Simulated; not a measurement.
# Sr4Sb4Se4, r2SCAN: a self-consistent calculation at fixed positions

Program: an electronic-structure code (development build), plane waves with its own PAW datasets. The cell is a known structure type with other elements put in, at an estimated volume. It was generated, and needn't be a real material.

## Input

Lengths are in Å, energies in eV and positions fractional. Keys for the starting density, mixing and convergence are left out.

```yaml
crystal:
  lattice:
    - [6.74807, 0.0, 0.0]
    - [0.0, 6.647185, 0.0]
    - [2.542061, 0.0, 6.250955]
  atoms:
    - { symbol: Sr, position: [0.7, 0.015, 0.3] }
    - { symbol: Sr, position: [0.3, 0.515, 0.2] }
    - { symbol: Sr, position: [0.3, 0.985, 0.7] }
    - { symbol: Sr, position: [0.7, 0.485, 0.8] }
    - { symbol: Sb, position: [0.149, 0.131, 0.132] }
    - { symbol: Sb, position: [0.851, 0.631, 0.368] }
    - { symbol: Sb, position: [0.851, 0.869, 0.868] }
    - { symbol: Sb, position: [0.149, 0.369, 0.632] }
    - { symbol: Se, position: [0.644, 0.145, 0.667] }
    - { symbol: Se, position: [0.356, 0.645, 0.833] }
    - { symbol: Se, position: [0.356, 0.855, 0.333] }
    - { symbol: Se, position: [0.644, 0.355, 0.167] }
kpoints:
  mp_grid: { grid: [3, 3, 3], shift: [0.5, 0.5, 0.5] }
magnetization:
  spin_polarized: false
scf:
  occupations: { method: fermi_dirac }
  lower_state_search: "off"
hamiltonian:
  pseudopotentials: { kind: paw }
  xc: r2scan
basis:
  ecutwfc: 500
```

## Result

- Free energy: -62122.4240 eV per cell, -5176.8687 eV per atom (its zero depends on the PAW datasets)
- Energy extrapolated to zero smearing: -62122.3051 eV per cell
- Valence electrons: 164
- k-points at the start of the run: 10
- Spin: not polarised

Electrons near each atom are the smooth valence density's integral over a sphere (radii in Å: Sr 1.40, Sb 1.40, Se 1.40). The spheres may overlap, only waves up to 11 Å⁻¹ are summed, and the values aren't ionic charges.

| Atom | Electrons |
|---|---|
| Sr 1 | 8.70 |
| Sr 2 | 8.70 |
| Sr 3 | 8.70 |
| Sr 4 | 8.70 |
| Sb 5 | 13.12 |
| Sb 6 | 13.12 |
| Sb 7 | 13.12 |
| Sb 8 | 13.12 |
| Se 9 | 15.41 |
| Se 10 | 15.41 |
| Se 11 | 15.41 |
| Se 12 | 15.41 |

Long-wave Fourier components of the smooth valence density, as its integral over the cell times exp(-iG·r), in electrons:

| h k l | d, Å | Re | Im |
|---|---|---|---|
| 1 0 0 | 6.251 | -15.1 | 0.00 |
| 0 1 1 | 4.554 | -3.49 | 0.00 |
| 0 1 -1 | 4.554 | -3.49 | 0.00 |
| 1 1 0 | 4.554 | 8.43 | 0.00 |
| 1 -1 0 | 4.554 | -8.43 | 0.00 |
| 1 1 1 | 4.282 | 8.37 | 0.00 |
| 1 -1 1 | 4.282 | 8.37 | 0.00 |
| 1 0 2 | 3.345 | 7.11 | 0.00 |
| 0 2 0 | 3.324 | 6.04 | 0.00 |
| 1 1 -1 | 3.277 | 37.0 | 0.00 |
| 1 -1 -1 | 3.277 | 37.0 | 0.00 |
| 0 0 2 | 3.126 | -41.6 | 0.00 |
| 2 0 0 | 3.126 | -37.3 | 0.00 |
| 1 1 2 | 2.988 | -10.2 | 0.00 |

This state isn't known to be the ground state.
